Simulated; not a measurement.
# Si8Re4, PBE: a self-consistent calculation at fixed positions

Program: an electronic-structure code (development build), plane waves with its own PAW datasets. The cell is strained, with displaced atoms. It was generated, and needn't be a real material.

## Input

Lengths are in Å, energies in eV and positions fractional. Keys for the starting density, mixing and convergence are left out.

```yaml
crystal:
  lattice:
    - [-1.558311, 4.693546, 3.807525]
    - [6.217672, 0.003452, -0.010587]
    - [1.561781, 1.562958, -3.804198]
  atoms:
    - { symbol: Si, position: [0.150948, 0.187402, 0.443537] }
    - { symbol: Si, position: [0.172679, 0.700542, 0.526471] }
    - { symbol: Si, position: [0.659849, 0.202985, 0.887976] }
    - { symbol: Si, position: [0.681761, 0.684397, 0.964305] }
    - { symbol: Si, position: [0.276148, 0.343865, 0.974083] }
    - { symbol: Si, position: [0.35855, 0.824168, 0.96616] }
    - { symbol: Si, position: [0.883361, 0.299356, 0.506509] }
    - { symbol: Si, position: [0.824451, 0.864315, 0.428115] }
    - { symbol: Re, position: [0.046565, 0.991073, 0.959497] }
    - { symbol: Re, position: [0.996517, 0.522571, 0.966712] }
    - { symbol: Re, position: [0.477441, 0.031127, 0.517186] }
    - { symbol: Re, position: [0.477451, 0.486839, 0.478093] }
kpoints:
  mp_grid: { grid: [3, 3, 5], shift: [0.5, 0.5, 0.5] }
magnetization:
  spin_polarized: false
scf:
  occupations: { method: fermi_dirac }
  lower_state_search: "off"
hamiltonian:
  pseudopotentials: { kind: paw }
  xc: pbe
basis:
  ecutwfc: 420
```

## Result

- Free energy: -48553.7661 eV per cell, -4046.1472 eV per atom (its zero depends on the PAW datasets)
- Energy extrapolated to zero smearing: -48553.6916 eV per cell
- Valence electrons: 92
- k-points at the start of the run: 23
- Spin: not polarised

Electrons near each atom are the smooth valence density's integral over a sphere (radii in Å: Si 1.40, Re 1.40). The spheres may overlap, only waves up to 11 Å⁻¹ are summed, and the values aren't ionic charges.

| Atom | Electrons |
|---|---|
| Si 1 | 4.84 |
| Si 2 | 4.40 |
| Si 3 | 4.62 |
| Si 4 | 3.99 |
| Si 5 | 4.56 |
| Si 6 | 4.61 |
| Si 7 | 4.28 |
| Si 8 | 3.91 |
| Re 9 | 14.45 |
| Re 10 | 14.38 |
| Re 11 | 14.56 |
| Re 12 | 14.21 |

Long-wave Fourier components of the smooth valence density, as the integral over the cell of the density times exp(-iG·r), in electrons:

| h k l | d, Å | Re | Im |
|---|---|---|---|
| 1 0 0 | 5.788 | 1.11 | -7.45 |
| 0 1 0 | 5.748 | 0.58 | -1.49 |
| 1 -1 0 | 4.408 | 0.21 | -6.18 |
| 0 0 1 | 3.937 | -0.63 | 5.97 |
| 1 -1 -1 | 3.936 | -2.86 | 2.07 |
| 0 1 1 | 3.819 | -0.91 | 8.00 |
| 1 1 0 | 3.814 | -0.70 | 1.03 |
| 1 0 -1 | 3.802 | 32.4 | -3.00 |
| 2 0 0 | 2.894 | 26.4 | 0.04 |
| 1 0 1 | 2.892 | 27.6 | 2.96 |
| 2 -1 -1 | 2.884 | -0.16 | -10.9 |
| 1 -2 -1 | 2.881 | 25.7 | -0.57 |
| 0 1 -1 | 2.875 | -0.55 | 2.10 |
| 0 2 0 | 2.874 | 25.8 | -2.33 |

This state isn't known to be the ground state.
